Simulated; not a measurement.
# ZrNi2B2O6, r2SCAN: a self-consistent calculation at fixed positions

Program: an electronic-structure code (development build), plane waves with its own PAW datasets. The cell is a known structure type with other elements put in, at an estimated volume. It was generated, and needn't be a real material.

## Input

Lengths are in Å, energies in eV and positions fractional. Keys for the starting density, mixing and convergence are left out.

```yaml
crystal:
  lattice:
    - [2.320813, 4.019764, 0.0]
    - [-2.320813, 4.019764, 0.0]
    - [0.0, -2.679842, 5.130415]
  atoms:
    - { symbol: Zr, position: [0.0, 0.0, 0.0] }
    - { symbol: Ni, position: [0.20963, 0.20963, 0.62889] }
    - { symbol: Ni, position: [0.79037, 0.79037, 0.37111] }
    - { symbol: B, position: [0.4033, 0.4034, 0.21] }
    - { symbol: B, position: [0.5967, 0.5966, 0.79] }
    - { symbol: O, position: [0.25359, 0.25359, 0.21267] }
    - { symbol: O, position: [0.70549, 0.25359, 0.21267] }
    - { symbol: O, position: [0.25359, 0.70549, 0.21267] }
    - { symbol: O, position: [0.29451, 0.74641, 0.78733] }
    - { symbol: O, position: [0.74641, 0.74641, 0.78733] }
    - { symbol: O, position: [0.74641, 0.29451, 0.78733] }
kpoints:
  mp_grid: { grid: [5, 5, 4], shift: [0.0, 0.0, 0.0] }
magnetization:
  spin_polarized: false
scf:
  occupations: { method: fermi_dirac }
  lower_state_search: "off"
hamiltonian:
  pseudopotentials: { kind: paw }
  xc: r2scan
basis:
  ecutwfc: 500
```

## Result

- Free energy: -19603.9250 eV per cell, -1782.1750 eV per atom (its zero depends on the PAW datasets)
- Energy extrapolated to zero smearing: -19603.7453 eV per cell
- Valence electrons: 90
- k-points at the start of the run: 51
- Spin: not polarised

Electrons near each atom are the smooth valence density's integral over a sphere (radii in Å: Zr 1.40, Ni 1.38, B 1.15, O 0.95). The spheres may overlap, only waves up to 11 Å⁻¹ are summed, and the values aren't ionic charges.

| Atom | Electrons |
|---|---|
| Zr 1 | 12.73 |
| Ni 2 | 17.01 |
| Ni 3 | 17.01 |
| B 4 | 7.96 |
| B 5 | 7.96 |
| O 6 | 6.25 |
| O 7 | 6.25 |
| O 8 | 6.25 |
| O 9 | 6.25 |
| O 10 | 6.25 |
| O 11 | 6.25 |

Long-wave Fourier components of the smooth valence density, as its integral over the cell times exp(-iG·r), in electrons:

| h k l | d, Å | Re | Im |
|---|---|---|---|
| 0 0 1 | 5.130 | -4.42 | 0.00 |
| 0 1 0 | 3.889 | 9.09 | 0.00 |
| 1 0 0 | 3.889 | 9.09 | 0.00 |
| 1 1 -1 | 3.889 | 9.09 | 0.00 |
| 0 1 -1 | 3.563 | -8.08 | 0.00 |
| 1 0 -1 | 3.563 | -8.08 | 0.00 |
| 1 1 0 | 3.563 | -8.08 | 0.00 |
| 0 1 1 | 2.780 | 8.26 | 0.00 |
| 1 0 1 | 2.780 | 8.25 | 0.00 |
| 1 1 -2 | 2.780 | 8.25 | 0.00 |
| 0 0 2 | 2.565 | -20.0 | 0.00 |
| 0 1 -2 | 2.444 | 35.7 | 0.00 |
| 1 0 -2 | 2.444 | 35.7 | 0.00 |
| 1 1 1 | 2.444 | 35.7 | 0.00 |

This state isn't known to be the ground state.
